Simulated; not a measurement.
# TmRb2IO4, a composed functional: a self-consistent calculation at fixed positions

Program: an electronic-structure code (development build), plane waves with its own PAW datasets. The cell is a known structure type with other elements put in, at an estimated volume. It was generated, and needn't be a real material.

## Input

Lengths are in Å, energies in eV and positions fractional. Keys for the starting density, mixing and convergence are left out.

```yaml
crystal:
  lattice:
    - [4.109658, 0.0, 0.0]
    - [0.0, 4.109658, 0.0]
    - [0.0, 0.0, 9.746651]
  atoms:
    - { symbol: Tm, position: [0.0, 0.0, 0.0] }
    - { symbol: Rb, position: [0.5, 0.5, 0.7282] }
    - { symbol: Rb, position: [0.5, 0.5, 0.2718] }
    - { symbol: I, position: [0.0, 0.0, 0.5] }
    - { symbol: O, position: [0.5, 0.0, 0.853] }
    - { symbol: O, position: [0.0, 0.5, 0.853] }
    - { symbol: O, position: [0.5, 0.0, 0.147] }
    - { symbol: O, position: [0.0, 0.5, 0.147] }
kpoints:
  mp_grid: { grid: [5, 5, 2], shift: [0.0, 0.0, 0.0] }
magnetization:
  spin_polarized: false
scf:
  occupations: { method: cold, width: 0.0679 }
  lower_state_search: "off"
hamiltonian:
  pseudopotentials: { kind: paw }
  xc: { exchange: { b88: 0.36, pbe: 0.64 }, correlation: pbesol }
basis:
  ecutwfc: 420
```

## Result

- Free energy: -29298.2023 eV per cell, -3662.2753 eV per atom (its zero depends on the PAW datasets)
- Energy extrapolated to zero smearing: -29298.2063 eV per cell
- Valence electrons: 82
- k-points at the start of the run: 12
- Spin: not polarised

Electrons near each atom are the smooth valence density's integral over a sphere (radii in Å: Tm 1.40, Rb 1.40, I 1.40, O 0.95). The spheres may overlap, only waves up to 11 Å⁻¹ are summed, and the values aren't ionic charges.

| Atom | Electrons |
|---|---|
| Tm 1 | 20.61 |
| Rb 2 | 7.65 |
| Rb 3 | 7.65 |
| I 4 | 15.02 |
| O 5 | 5.43 |
| O 6 | 5.43 |
| O 7 | 5.43 |
| O 8 | 5.43 |

Long-wave Fourier components of the smooth valence density, as its integral over the cell times exp(-iG·r), in electrons:

| h k l | d, Å | Re | Im |
|---|---|---|---|
| 0 0 1 | 9.747 | 17.7 | 0.00 |
| 0 0 2 | 4.873 | 14.4 | 0.00 |
| 0 1 0 | 4.110 | 19.2 | 0.00 |
| 1 0 0 | 4.110 | 19.2 | 0.00 |
| 0 1 1 | 3.787 | 7.03 | 0.00 |
| 0 1 -1 | 3.787 | 7.03 | 0.00 |
| 1 0 1 | 3.787 | 7.03 | 0.00 |
| 1 0 -1 | 3.787 | 7.03 | 0.00 |
| 0 0 3 | 3.249 | -8.04 | 0.00 |
| 0 1 2 | 3.142 | 35.1 | 0.00 |
| 0 1 -2 | 3.142 | 35.1 | 0.00 |
| 1 0 2 | 3.142 | 35.1 | 0.00 |
| 1 0 -2 | 3.142 | 35.1 | 0.00 |
| 1 1 0 | 2.906 | 15.8 | 0.00 |

This state isn't known to be the ground state.
